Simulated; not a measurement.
# O5Ba2SbBi, PBE: a self-consistent calculation at fixed positions

Program: an electronic-structure code (development build), plane waves with its own PAW datasets. The cell is a crystal's, with a point defect. It was generated, and needn't be a real material.

## Input

Lengths are in Å, energies in eV and positions fractional. Keys for the starting density, mixing and convergence are left out.

```yaml
crystal:
  lattice:
    - [5.977196, -0.008798, 0.012786]
    - [2.964871, 5.19393, -0.011756]
    - [2.980432, 1.70508, 4.916341]
  atoms:
    - { symbol: O, position: [0.241406, 0.305342, 0.720024] }
    - { symbol: O, position: [0.713373, 0.240017, 0.311212] }
    - { symbol: O, position: [0.299641, 0.743987, 0.218159] }
    - { symbol: O, position: [0.767987, 0.704341, 0.261398] }
    - { symbol: O, position: [0.707298, 0.273766, 0.763045] }
    - { symbol: Ba, position: [0.254191, 0.256972, 0.243377] }
    - { symbol: Ba, position: [0.749976, 0.749036, 0.724257] }
    - { symbol: Sb, position: [0.508613, 0.503175, 0.482246] }
    - { symbol: Bi, position: [0.020326, 0.003069, 0.985356] }
kpoints:
  mp_grid: { grid: [4, 4, 4], shift: [0.5, 0.5, 0.5] }
magnetization:
  spin_polarized: false
scf:
  occupations: { method: fermi_dirac, width: 0.0352 }
  lower_state_search: "off"
hamiltonian:
  pseudopotentials: { kind: paw }
  xc: pbe
basis:
  ecutwfc: 420
```

## Result

- Free energy: -33620.7078 eV per cell, -3735.6342 eV per atom (its zero depends on the PAW datasets)
- Energy extrapolated to zero smearing: -33620.7076 eV per cell
- Valence electrons: 80
- k-points at the start of the run: 32
- Spin: not polarised

Electrons near each atom are the smooth valence density's integral over a sphere (radii in Å: O 0.95, Ba 1.40, Sb 1.40, Bi 1.40). The spheres may overlap, only waves up to 11 Å⁻¹ are summed, and the values aren't ionic charges.

| Atom | Electrons |
|---|---|
| O 1 | 5.72 |
| O 2 | 5.77 |
| O 3 | 5.71 |
| O 4 | 5.71 |
| O 5 | 5.67 |
| Ba 6 | 7.37 |
| Ba 7 | 7.38 |
| Sb 8 | 14.00 |
| Bi 9 | 12.82 |

Long-wave Fourier components of the smooth valence density, as its integral over the cell times exp(-iG·r), in electrons:

| h k l | d, Å | Re | Im |
|---|---|---|---|
| 0 0 1 | 4.916 | -3.15 | -5.30 |
| 0 1 0 | 4.915 | -4.88 | -5.18 |
| 1 0 0 | 4.891 | -4.20 | 4.52 |
| 1 1 1 | 4.874 | -1.48 | -6.26 |
| 1 0 1 | 4.259 | 15.5 | -1.62 |
| 1 1 0 | 4.237 | 15.4 | -0.65 |
| 0 1 1 | 4.232 | 25.9 | 2.75 |
| 0 1 -1 | 3.019 | 10.5 | 0.83 |
| 1 -1 0 | 3.006 | 18.8 | -2.06 |
| 1 0 -1 | 2.998 | 18.5 | -6.33 |
| 1 1 2 | 2.998 | 19.0 | 4.90 |
| 1 2 1 | 2.990 | 19.4 | -0.45 |
| 2 1 1 | 2.989 | 10.2 | 0.07 |
| 1 -1 1 | 2.574 | -2.58 | 3.02 |

This state isn't known to be the ground state.
